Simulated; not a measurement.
# B2Os3Lu, r2SCAN: a self-consistent calculation at fixed positions

Program: an electronic-structure code (development build), plane waves with its own PAW datasets. The cell matches entry 1510750 of the Crystallography Open Database, at 0.977 times its volume per atom.

## Input

Lengths are in Å, energies in eV and positions fractional. Keys for the starting density, mixing and convergence are left out.

```yaml
crystal:
  lattice:
    - [5.412713, 0.0, 0.0]
    - [-2.706356, 4.687548, 0.0]
    - [0.0, 0.0, 3.040248]
  atoms:
    - { symbol: B, position: [0.3333, 0.6667, 0.0] }
    - { symbol: B, position: [0.6666, 0.3333, 0.0] }
    - { symbol: Os, position: [0.5, 0.0, 0.5] }
    - { symbol: Os, position: [0.5, 0.5, 0.5] }
    - { symbol: Os, position: [0.0, 0.5, 0.5] }
    - { symbol: Lu, position: [0.0, 0.0, 0.0] }
kpoints:
  mp_grid: { grid: [4, 4, 6], shift: [0.0, 0.0, 0.5] }
magnetization:
  spin_polarized: false
scf:
  occupations: { method: fermi_dirac }
  lower_state_search: "off"
hamiltonian:
  pseudopotentials: { kind: paw }
  xc: r2scan
basis:
  ecutwfc: 500
```

## Result

- Free energy: -49251.8857 eV per cell, -8208.6476 eV per atom (its zero depends on the PAW datasets)
- Energy extrapolated to zero smearing: -49251.8277 eV per cell
- Valence electrons: 79
- k-points at the start of the run: 21
- Spin: not polarised

Electrons near each atom are the smooth valence density's integral over a sphere (radii in Å: B 1.15, Os 1.40, Lu 1.40). The spheres may overlap, only waves up to 11 Å⁻¹ are summed, and the values aren't ionic charges.

| Atom | Electrons |
|---|---|
| B 1 | 3.41 |
| B 2 | 3.41 |
| Os 3 | 15.34 |
| Os 4 | 15.34 |
| Os 5 | 15.34 |
| Lu 6 | 22.98 |

Long-wave Fourier components of the smooth valence density, as its integral over the cell times exp(-iG·r), in electrons:

| h k l | d, Å | Re | Im |
|---|---|---|---|
| 0 1 0 | 4.688 | 6.26 | 0.00 |
| 1 -1 0 | 4.688 | 6.26 | 0.00 |
| 1 0 0 | 4.688 | 6.26 | 0.00 |
| 0 0 1 | 3.040 | -7.48 | 0.00 |
| 1 1 0 | 2.706 | 10.1 | 0.00 |
| 1 -2 0 | 2.706 | 10.1 | 0.00 |
| 2 -1 0 | 2.706 | 10.1 | 0.00 |
| 0 1 1 | 2.551 | 21.9 | 0.00 |
| 0 1 -1 | 2.551 | 21.9 | 0.00 |
| 1 0 1 | 2.551 | 21.9 | 0.00 |
| 1 0 -1 | 2.551 | 21.9 | 0.00 |
| 1 -1 1 | 2.551 | 21.9 | 0.00 |
| 1 -1 -1 | 2.551 | 21.9 | 0.00 |
| 0 2 0 | 2.344 | 33.6 | 0.00 |

This state isn't known to be the ground state.
